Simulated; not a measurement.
# Cl6Cs2Pt, PBEsol: a self-consistent calculation at fixed positions

Program: an electronic-structure code (development build), plane waves with its own PAW datasets. The cell is a crystal's, with a point defect. It was generated, and needn't be a real material.

## Input

Lengths are in Å, energies in eV and positions fractional. Keys for the starting density, mixing and convergence are left out.

```yaml
crystal:
  lattice:
    - [-0.024985, 5.05538, 5.077267]
    - [5.043641, -0.015986, 5.068268]
    - [5.071128, 5.073867, -0.043473]
  atoms:
    - { symbol: Cl, position: [0.011071, 3.7e-05, 0.959084] }
    - { symbol: Cs, position: [0.217322, 0.283323, 0.297696] }
    - { symbol: Cs, position: [0.791557, 0.7509, 0.71037] }
    - { symbol: Cl, position: [0.72526, 0.31784, 0.269853] }
    - { symbol: Cl, position: [0.266235, 0.72813, 0.260453] }
    - { symbol: Pt, position: [0.262565, 0.733255, 0.774391] }
    - { symbol: Cl, position: [0.749003, 0.245142, 0.729697] }
    - { symbol: Cl, position: [0.202284, 0.2063, 0.819188] }
    - { symbol: Cl, position: [0.713181, 0.752824, 0.225419] }
kpoints:
  mp_grid: { grid: [3, 3, 3], shift: [0.5, 0.0, 0.0] }
magnetization:
  spin_polarized: false
scf:
  occupations: { method: fermi_dirac, width: 0.0669 }
  lower_state_search: "off"
hamiltonian:
  pseudopotentials: { kind: paw }
  xc: pbesol
basis:
  ecutwfc: 420
```

## Result

- Free energy: -29922.6548 eV per cell, -3324.7394 eV per atom (its zero depends on the PAW datasets)
- Energy extrapolated to zero smearing: -29922.5973 eV per cell
- Valence electrons: 78
- k-points at the start of the run: 14
- Spin: not polarised

Electrons near each atom are the smooth valence density's integral over a sphere (radii in Å: Cl 1.28, Cs 1.40, Pt 1.40). The spheres may overlap, only waves up to 11 Å⁻¹ are summed, and the values aren't ionic charges.

| Atom | Electrons |
|---|---|
| Cl 1 | 6.19 |
| Cs 2 | 6.69 |
| Cs 3 | 6.68 |
| Cl 4 | 6.05 |
| Cl 5 | 6.06 |
| Pt 6 | 16.67 |
| Cl 7 | 6.06 |
| Cl 8 | 6.21 |
| Cl 9 | 6.05 |

Long-wave Fourier components of the smooth valence density, as the integral over the cell of the density times exp(-iG·r), in electrons:

| h k l | d, Å | Re | Im |
|---|---|---|---|
| 0 0 1 | 5.899 | 5.82 | 10.3 |
| 1 0 0 | 5.870 | 6.24 | -9.91 |
| 0 1 0 | 5.857 | 1.34 | 10.6 |
| 1 1 1 | 5.832 | 4.61 | 10.4 |
| 1 1 0 | 5.094 | 15.0 | -3.62 |
| 1 0 1 | 5.072 | 13.0 | -0.07 |
| 0 1 1 | 5.070 | -3.58 | 7.70 |
| 1 0 -1 | 3.612 | -4.59 | -7.43 |
| 0 1 -1 | 3.607 | 12.1 | -2.26 |
| 1 1 2 | 3.587 | -5.55 | 6.18 |
| 1 -1 0 | 3.585 | -4.54 | 2.39 |
| 2 1 1 | 3.582 | 12.3 | -9.00 |
| 1 2 1 | 3.575 | -3.47 | 0.36 |
| 1 1 -1 | 3.084 | 4.66 | -10.4 |

This state isn't known to be the ground state.
